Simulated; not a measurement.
# F6PSr2Mo, a composed functional: a self-consistent calculation at fixed positions

Program: an electronic-structure code (development build), plane waves with its own PAW datasets. The cell is a known structure type with other elements put in, at an estimated volume. It was generated, and needn't be a real material.

## Input

Lengths are in Å, energies in eV and positions fractional. Keys for the starting density, mixing and convergence are left out.

```yaml
crystal:
  lattice:
    - [0.0, 4.164494, 4.164494]
    - [4.164494, 0.0, 4.164494]
    - [4.164494, 4.164494, 0.0]
  atoms:
    - { symbol: F, position: [0.75, 0.25, 0.25] }
    - { symbol: F, position: [0.25, 0.75, 0.25] }
    - { symbol: F, position: [0.25, 0.75, 0.75] }
    - { symbol: F, position: [0.75, 0.25, 0.75] }
    - { symbol: F, position: [0.25, 0.25, 0.75] }
    - { symbol: F, position: [0.75, 0.75, 0.25] }
    - { symbol: P, position: [0.5, 0.5, 0.5] }
    - { symbol: Sr, position: [0.25, 0.25, 0.25] }
    - { symbol: Sr, position: [0.75, 0.75, 0.75] }
    - { symbol: Mo, position: [0.0, 0.0, 0.0] }
kpoints:
  mp_grid: { grid: [4, 4, 4], shift: [0.0, 0.0, 0.0] }
magnetization:
  spin_polarized: false
scf:
  occupations: { method: fermi_dirac }
  lower_state_search: "off"
hamiltonian:
  pseudopotentials: { kind: paw }
  xc:
    exchange: { pbe: { weight: 1.0, kappa: 0.981, mu: 0.207 } }
    correlation: pbe
basis:
  ecutwfc: 420
```

## Result

- Free energy: -17627.4543 eV per cell, -1762.7454 eV per atom (its zero depends on the PAW datasets)
- Energy extrapolated to zero smearing: -17627.3127 eV per cell
- Valence electrons: 81
- k-points at the start of the run: 8
- Spin: not polarised

Electrons near each atom are the smooth valence density's integral over a sphere (radii in Å: F 0.96, P 1.39, Sr 1.40, Mo 1.40). The spheres may overlap, only waves up to 11 Å⁻¹ are summed, and the values aren't ionic charges.

| Atom | Electrons |
|---|---|
| F 1 | 6.73 |
| F 2 | 6.73 |
| F 3 | 6.73 |
| F 4 | 6.73 |
| F 5 | 6.73 |
| F 6 | 6.73 |
| P 7 | 4.59 |
| Sr 8 | 7.97 |
| Sr 9 | 7.97 |
| Mo 10 | 13.09 |

Long-wave Fourier components of the smooth valence density, as its integral over the cell times exp(-iG·r), in electrons:

| h k l | d, Å | Re | Im |
|---|---|---|---|
| 0 0 1 | 4.809 | 7.62 | 0.00 |
| 0 1 0 | 4.809 | 7.62 | 0.00 |
| 1 0 0 | 4.809 | 7.62 | 0.00 |
| 1 1 1 | 4.809 | 7.62 | 0.00 |
| 0 1 1 | 4.165 | 12.8 | 0.00 |
| 1 0 1 | 4.165 | 12.8 | 0.00 |
| 1 1 0 | 4.165 | 12.8 | 0.00 |
| 0 1 -1 | 2.945 | 7.58 | 0.00 |
| 1 0 -1 | 2.945 | 7.58 | 0.00 |
| 1 1 2 | 2.945 | 7.58 | 0.00 |
| 1 -1 0 | 2.945 | 7.58 | 0.00 |
| 1 2 1 | 2.945 | 7.58 | 0.00 |
| 2 1 1 | 2.945 | 7.58 | 0.00 |
| 0 1 2 | 2.511 | 5.32 | 0.00 |

This state isn't known to be the ground state.
